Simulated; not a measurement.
# Cs2Lu2Sb2Se6, PBE: a self-consistent calculation at fixed positions

Program: an electronic-structure code (development build), plane waves with its own PAW datasets. The cell is a known structure type with other elements put in, then strained and with its atoms displaced. It was generated, and needn't be a real material.

## Input

Lengths are in Å, energies in eV and positions fractional. Keys for the starting density, mixing and convergence are left out.

```yaml
crystal:
  lattice:
    - [4.289492, 0.013274, -0.022753]
    - [2.119646, -8.131877, -0.002864]
    - [0.060093, 0.011889, -11.230571]
  atoms:
    - { symbol: Cs, position: [0.716606, 0.523766, 0.764665] }
    - { symbol: Cs, position: [0.23516, 0.496938, 0.254124] }
    - { symbol: Lu, position: [0.023588, 0.985752, 0.001879] }
    - { symbol: Lu, position: [0.007508, 0.005049, 0.508514] }
    - { symbol: Sb, position: [0.456124, 0.097325, 0.737877] }
    - { symbol: Sb, position: [0.555355, 0.906251, 0.248788] }
    - { symbol: Se, position: [0.362752, 0.243418, 0.933995] }
    - { symbol: Se, position: [0.631284, 0.763982, 0.440444] }
    - { symbol: Se, position: [0.654429, 0.758386, 0.057214] }
    - { symbol: Se, position: [0.416462, 0.237655, 0.570941] }
    - { symbol: Se, position: [0.048657, 0.88947, 0.735017] }
    - { symbol: Se, position: [0.929551, 0.098242, 0.248536] }
kpoints:
  mp_grid: { grid: [4, 3, 2], shift: [0.0, 0.5, 0.0] }
magnetization:
  spin_polarized: false
scf:
  occupations: { method: fermi_dirac }
  lower_state_search: "off"
hamiltonian:
  pseudopotentials: { kind: paw }
  xc: pbe
basis:
  ecutwfc: 420
```

## Result

- Free energy: -86596.3858 eV per cell, -7216.3655 eV per atom (its zero depends on the PAW datasets)
- Energy extrapolated to zero smearing: -86596.2398 eV per cell
- Valence electrons: 194
- k-points at the start of the run: 14
- Spin: not polarised

Electrons near each atom are the smooth valence density's integral over a sphere (radii in Å: Cs 1.40, Lu 1.40, Sb 1.40, Se 1.40). The spheres may overlap, only waves up to 11 Å⁻¹ are summed, and the values aren't ionic charges.

| Atom | Electrons |
|---|---|
| Cs 1 | 6.70 |
| Cs 2 | 6.69 |
| Lu 3 | 22.71 |
| Lu 4 | 22.79 |
| Sb 5 | 13.47 |
| Sb 6 | 13.32 |
| Se 7 | 15.08 |
| Se 8 | 15.12 |
| Se 9 | 15.15 |
| Se 10 | 15.34 |
| Se 11 | 15.11 |
| Se 12 | 15.12 |

Long-wave Fourier components of the smooth valence density, as its integral over the cell times exp(-iG·r), in electrons:

| h k l | d, Å | Re | Im |
|---|---|---|---|
| 0 0 1 | 11.230 | -1.42 | 2.70 |
| 0 1 0 | 8.138 | 82.1 | 3.01 |
| 0 1 -1 | 6.596 | -21.7 | 2.20 |
| 0 1 1 | 6.583 | 15.3 | 2.41 |
| 0 0 2 | 5.615 | 17.8 | -6.62 |
| 0 1 -2 | 4.626 | 14.4 | 10.2 |
| 0 1 2 | 4.617 | 13.7 | -5.39 |
| 1 0 0 | 4.154 | 6.44 | 2.33 |
| 1 1 0 | 4.141 | 4.35 | 4.88 |
| 0 2 0 | 4.069 | 11.9 | 1.97 |
| 1 0 1 | 3.910 | 23.3 | -5.28 |
| 1 1 1 | 3.898 | -20.3 | -0.61 |
| 1 0 -1 | 3.882 | -17.3 | -0.25 |
| 1 1 -1 | 3.873 | 12.9 | -3.52 |

This state isn't known to be the ground state.
